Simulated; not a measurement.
# La3Ga3Mg3, r2SCAN: a self-consistent calculation at fixed positions

Program: an electronic-structure code (development build), plane waves with its own PAW datasets. The cell is a known structure type with other elements put in, at an estimated volume. It was generated, and needn't be a real material.

## Input

Lengths are in Å, energies in eV and positions fractional. Keys for the starting density, mixing and convergence are left out.

```yaml
crystal:
  lattice:
    - [3.733419, 6.466467, 0.0]
    - [-3.733419, 6.466467, 0.0]
    - [0.0, 0.0, 4.523631]
  atoms:
    - { symbol: La, position: [0.4232, 0.5768, 0.0] }
    - { symbol: La, position: [0.5768, 0.0, 0.0] }
    - { symbol: La, position: [0.0, 0.4232, 0.0] }
    - { symbol: Ga, position: [0.0, 0.0, 0.0] }
    - { symbol: Ga, position: [0.3333, 0.3334, 0.5] }
    - { symbol: Ga, position: [0.6667, 0.6666, 0.5] }
    - { symbol: Mg, position: [0.7567, 0.2433, 0.5] }
    - { symbol: Mg, position: [0.2433, 0.0, 0.5] }
    - { symbol: Mg, position: [0.0, 0.7567, 0.5] }
kpoints:
  mp_grid: { grid: [3, 3, 4], shift: [0.0, 0.0, 0.5] }
magnetization:
  spin_polarized: false
scf:
  occupations: { method: fermi_dirac }
  lower_state_search: "off"
hamiltonian:
  pseudopotentials: { kind: paw }
  xc: r2scan
basis:
  ecutwfc: 500
```

## Result

- Free energy: -35948.9247 eV per cell, -3994.3250 eV per atom (its zero depends on the PAW datasets)
- Energy extrapolated to zero smearing: -35948.8848 eV per cell
- Valence electrons: 102
- k-points at the start of the run: 8
- Spin: not polarised

Electrons near each atom are the smooth valence density's integral over a sphere (radii in Å: La 1.40, Ga 1.40, Mg 1.40). The spheres may overlap, only waves up to 11 Å⁻¹ are summed, and the values aren't ionic charges.

| Atom | Electrons |
|---|---|
| La 1 | 8.24 |
| La 2 | 8.24 |
| La 3 | 8.24 |
| Ga 4 | 12.10 |
| Ga 5 | 12.16 |
| Ga 6 | 12.16 |
| Mg 7 | 8.95 |
| Mg 8 | 8.95 |
| Mg 9 | 8.95 |

Long-wave Fourier components of the smooth valence density, as its integral over the cell times exp(-iG·r), in electrons:

| h k l | d, Å | Re | Im |
|---|---|---|---|
| 0 1 0 | 6.466 | 3.14 | 0.00 |
| 1 0 0 | 6.466 | 3.15 | 0.00 |
| 1 1 0 | 6.466 | 3.15 | 0.00 |
| 0 0 1 | 4.524 | -15.8 | 0.00 |
| 1 2 0 | 3.733 | 17.1 | -5.30 |
| 1 -1 0 | 3.733 | 17.1 | -5.30 |
| 2 1 0 | 3.733 | 17.1 | 5.30 |
| 0 1 1 | 3.707 | 7.78 | 0.00 |
| 0 1 -1 | 3.707 | 7.78 | 0.00 |
| 1 0 1 | 3.707 | 7.77 | 0.00 |
| 1 0 -1 | 3.707 | 7.77 | 0.00 |
| 1 1 1 | 3.707 | 7.77 | 0.00 |
| 1 1 -1 | 3.707 | 7.77 | 0.00 |
| 0 2 0 | 3.233 | 2.18 | 0.00 |

This state isn't known to be the ground state.
